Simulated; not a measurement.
# O6Pb2Ti2, r2SCAN +U: a self-consistent calculation at fixed positions

Program: an electronic-structure code (development build), plane waves with its own PAW datasets. The cell matches entry 1521255 of the Crystallography Open Database, at 1.026 times its volume per atom.

## Input

Lengths are in Å, energies in eV and positions fractional. Keys for the starting density, mixing and convergence are left out.

```yaml
crystal:
  lattice:
    - [3.93705516, 0.0, 0.0]
    - [0.0, 3.93705516, 0.0]
    - [0.0, 0.0, 8.3398323]
  atoms:
    - { symbol: O, position: [0.5, 0.0, 0.3065] }
    - { symbol: O, position: [0.5, 0.0, 0.8065] }
    - { symbol: O, position: [0.0, 0.5, 0.3065] }
    - { symbol: O, position: [0.0, 0.5, 0.8065] }
    - { symbol: O, position: [0.5, 0.5, 0.06695] }
    - { symbol: O, position: [0.5, 0.5, 0.56695] }
    - { symbol: Pb, position: [0.0, 0.0, 0.0] }
    - { symbol: Pb, position: [0.0, 0.0, 0.5] }
    - { symbol: Ti, position: [0.5, 0.5, 0.26405] }
    - { symbol: Ti, position: [0.5, 0.5, 0.76405] }
kpoints:
  mp_grid: { grid: [5, 5, 2], shift: [0.0, 0.0, 0.0] }
magnetization:
  spin_polarized: true
scf:
  occupations: { method: methfessel_paxton, width: 0.1108 }
hamiltonian:
  pseudopotentials: { kind: paw }
  xc: r2scan
  hubbard:
    projectors: all-electron-ortho-atomic
    sites: [{ species: Ti, l: d, u: 7.32, j: 0.43 }]
basis:
  ecutwfc: 500
```

## Result

- Free energy: -32259.9357 eV per cell, -3225.9936 eV per atom (its zero depends on the PAW datasets)
- Energy extrapolated to zero smearing: -32259.9357 eV per cell
- Valence electrons: 88
- k-points at the start of the run: 12
- Spin: collinear, with every site's spin moment under 0.01 μB

Electrons near each atom are the smooth valence density's integral over a sphere (radii in Å: O 0.95, Pb 1.40, Ti 1.40). The spheres may overlap, only waves up to 11 Å⁻¹ are summed, and the values aren't ionic charges.

| Atom | Electrons |
|---|---|
| O 1 | 5.76 |
| O 2 | 5.76 |
| O 3 | 5.76 |
| O 4 | 5.76 |
| O 5 | 5.86 |
| O 6 | 5.86 |
| Pb 7 | 11.80 |
| Pb 8 | 11.80 |
| Ti 9 | 12.17 |
| Ti 10 | 12.17 |

Long-wave Fourier components of the smooth valence density, as its integral over the cell times exp(-iG·r), in electrons:

| h k l | d, Å | Re | Im |
|---|---|---|---|
| 0 0 2 | 4.170 | -6.80 | 8.82 |
| 0 1 0 | 3.937 | -8.46 | 0.00 |
| 1 0 0 | 3.937 | -8.46 | 0.00 |
| 0 1 2 | 2.863 | 21.7 | 4.18 |
| 0 1 -2 | 2.863 | 21.7 | -4.18 |
| 1 0 2 | 2.863 | 21.7 | 4.18 |
| 1 0 -2 | 2.863 | 21.7 | -4.18 |
| 1 1 0 | 2.784 | 18.4 | 0.00 |
| 1 -1 0 | 2.784 | 18.4 | 0.00 |
| 1 1 2 | 2.315 | 15.9 | -13.3 |
| 1 1 -2 | 2.315 | 15.9 | 13.3 |
| 1 -1 2 | 2.315 | 15.9 | -13.3 |
| 1 -1 -2 | 2.315 | 15.9 | 13.3 |
| 0 0 4 | 2.085 | 19.7 | -22.8 |

This state isn't known to be the ground state.
